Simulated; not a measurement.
# Re2O4, PBE +U: a self-consistent calculation at fixed positions

Program: an electronic-structure code (development build), plane waves with its own PAW datasets. The cell is a known structure type with other elements put in, at an estimated volume. It was generated, and needn't be a real material.

## Input

Lengths are in Å, energies in eV and positions fractional. Keys for the starting density, mixing and convergence are left out.

```yaml
crystal:
  lattice:
    - [4.62512482, 0.0, 0.0]
    - [0.0, 4.62512482, 0.0]
    - [0.0, 0.0, 3.04033356]
  atoms:
    - { symbol: Re, position: [0.0, 0.0, 0.0], spin: 3.0 }
    - { symbol: Re, position: [0.5, 0.5, 0.5], spin: 3.0 }
    - { symbol: O, position: [0.304, 0.304, 0.0] }
    - { symbol: O, position: [0.696, 0.696, 0.0] }
    - { symbol: O, position: [0.804, 0.196, 0.5] }
    - { symbol: O, position: [0.196, 0.804, 0.5] }
kpoints:
  mp_grid: { grid: [4, 4, 6], shift: [0.5, 0.5, 0.5] }
magnetization:
  spin_polarized: true
scf:
  occupations: { method: fermi_dirac, width: 0.0284 }
hamiltonian:
  pseudopotentials: { kind: paw }
  xc: pbe
  hubbard:
    projectors: all-electron-ortho-atomic
    sites: [{ species: Re, l: d, u_eff: 3.45 }]
basis:
  ecutwfc: 420
```

## Result

- Free energy: -23997.3448 eV per cell, -3999.5575 eV per atom (its zero depends on the PAW datasets)
- Energy extrapolated to zero smearing: -23997.3448 eV per cell
- Valence electrons: 54
- k-points at the start of the run: 48 (the crystal's symmetry wasn't imposed)
- Spin: collinear
- Total spin moment of the cell: about 0.0 μB

Electrons near each atom are the smooth valence density's integral over a sphere (radii in Å: Re 1.40, O 0.95). The spheres may overlap, only waves up to 11 Å⁻¹ are summed, and the values aren't ionic charges. The spin moments are the program's own, from other spheres that don't overlap.

| Atom | Electrons | Spin moment, μB |
|---|---|---|
| Re 1 | 14.23 | -1.36 |
| Re 2 | 14.23 | 1.36 |
| O 3 | 5.88 | 0.06 |
| O 4 | 5.88 | 0.06 |
| O 5 | 5.88 | -0.06 |
| O 6 | 5.88 | -0.06 |

Long-wave Fourier components of the smooth valence density, as its integral over the cell times exp(-iG·r), in electrons:

| h k l | d, Å | Re | Im |
|---|---|---|---|
| 1 1 0 | 3.271 | 19.5 | 0.00 |
| 1 -1 0 | 3.271 | 19.5 | 0.00 |
| 0 1 1 | 2.541 | 8.15 | 0.00 |
| 0 1 -1 | 2.541 | 8.15 | 0.00 |
| 1 0 1 | 2.541 | 8.15 | 0.00 |
| 1 0 -1 | 2.541 | 8.15 | 0.00 |
| 0 2 0 | 2.313 | 0.60 | 0.00 |
| 2 0 0 | 2.313 | 0.60 | 0.00 |
| 1 1 1 | 2.227 | -12.4 | 0.00 |
| 1 1 -1 | 2.227 | -12.4 | 0.00 |
| 1 -1 1 | 2.227 | 12.4 | 0.00 |
| 1 -1 -1 | 2.227 | 12.4 | 0.00 |
| 1 2 0 | 2.068 | 7.55 | 0.00 |
| 1 -2 0 | 2.068 | -7.55 | 0.00 |

This state isn't known to be the ground state.
